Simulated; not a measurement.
# I6Sn2Cs2, a composed functional: a self-consistent calculation at fixed positions

Program: an electronic-structure code (development build), plane waves with its own PAW datasets. The cell is a slab in vacuum. It was generated, and needn't be a real material.

## Input

Lengths are in Å, energies in eV and positions fractional. Keys for the starting density, mixing and convergence are left out.

```yaml
crystal:
  lattice:
    - [6.242341, 0.0, 0.0]
    - [0.299842, -8.77419, 0.0]
    - [0.0, 0.0, 23.55939182]
  atoms:
    - { symbol: I, position: [0.998393, 0.979882, 0.3607903] }
    - { symbol: I, position: [0.977148, 0.522127, 0.54240038] }
    - { symbol: I, position: [0.497195, 0.301626, 0.6392097] }
    - { symbol: I, position: [0.44178, 0.788045, 0.61083012] }
    - { symbol: I, position: [0.479854, 0.716848, 0.44544093] }
    - { symbol: I, position: [0.459221, 0.22599, 0.47025362] }
    - { symbol: Sn, position: [0.467643, 0.993794, 0.36834117] }
    - { symbol: Sn, position: [0.493477, 0.49993, 0.55133647] }
    - { symbol: Cs, position: [0.021564, 0.019258, 0.5450297] }
    - { symbol: Cs, position: [0.045281, 0.516051, 0.37530864] }
kpoints:
  mp_grid: { grid: [3, 2, 1], shift: [0.0, 0.5, 0.0] }
magnetization:
  spin_polarized: false
scf:
  occupations: { method: fermi_dirac }
  lower_state_search: "off"
hamiltonian:
  pseudopotentials: { kind: paw }
  xc: { exchange: r2scan, correlation: pbe }
efield:
  axis: 3
  dipole_correction: true
  amplitude: 0.227
basis:
  ecutwfc: 500
```

## Result

- Free energy: -68621.7217 eV per cell, -6862.1722 eV per atom (its zero depends on the PAW datasets)
- Energy extrapolated to zero smearing: -68621.7205 eV per cell
- Valence electrons: 148
- k-points at the start of the run: 3
- Spin: not polarised

Electrons near each atom are the smooth valence density's integral over a sphere (radii in Å: I 1.40, Sn 1.40, Cs 1.40). The spheres may overlap, only waves up to 11 Å⁻¹ are summed, and the values aren't ionic charges.

| Atom | Electrons |
|---|---|
| I 1 | 15.11 |
| I 2 | 15.10 |
| I 3 | 15.12 |
| I 4 | 15.11 |
| I 5 | 15.09 |
| I 6 | 15.08 |
| Sn 7 | 11.98 |
| Sn 8 | 12.09 |
| Cs 9 | 6.69 |
| Cs 10 | 6.68 |

Long-wave Fourier components of the smooth valence density, as its integral over the cell times exp(-iG·r), in electrons:

| h k l | d, Å | Re | Im |
|---|---|---|---|
| 0 0 1 | 23.559 | -120 | -3.03 |
| 0 0 2 | 11.780 | 55.6 | 1.01 |
| 0 1 0 | 8.774 | -2.07 | 4.87 |
| 0 1 1 | 8.223 | 13.7 | -28.0 |
| 0 1 -1 | 8.223 | 1.75 | 18.4 |
| 0 0 3 | 7.853 | 5.76 | 5.94 |
| 0 1 2 | 7.037 | -25.8 | 35.1 |
| 0 1 -2 | 7.037 | -13.7 | -28.3 |
| 1 0 0 | 6.239 | -38.9 | -14.6 |
| 1 0 1 | 6.031 | 31.8 | -6.14 |
| 1 0 -1 | 6.031 | 33.4 | 29.6 |
| 0 0 4 | 5.890 | -32.4 | -12.6 |
| 0 1 3 | 5.852 | 27.2 | -21.2 |
| 0 1 -3 | 5.852 | 27.5 | 24.1 |

This state isn't known to be the ground state.
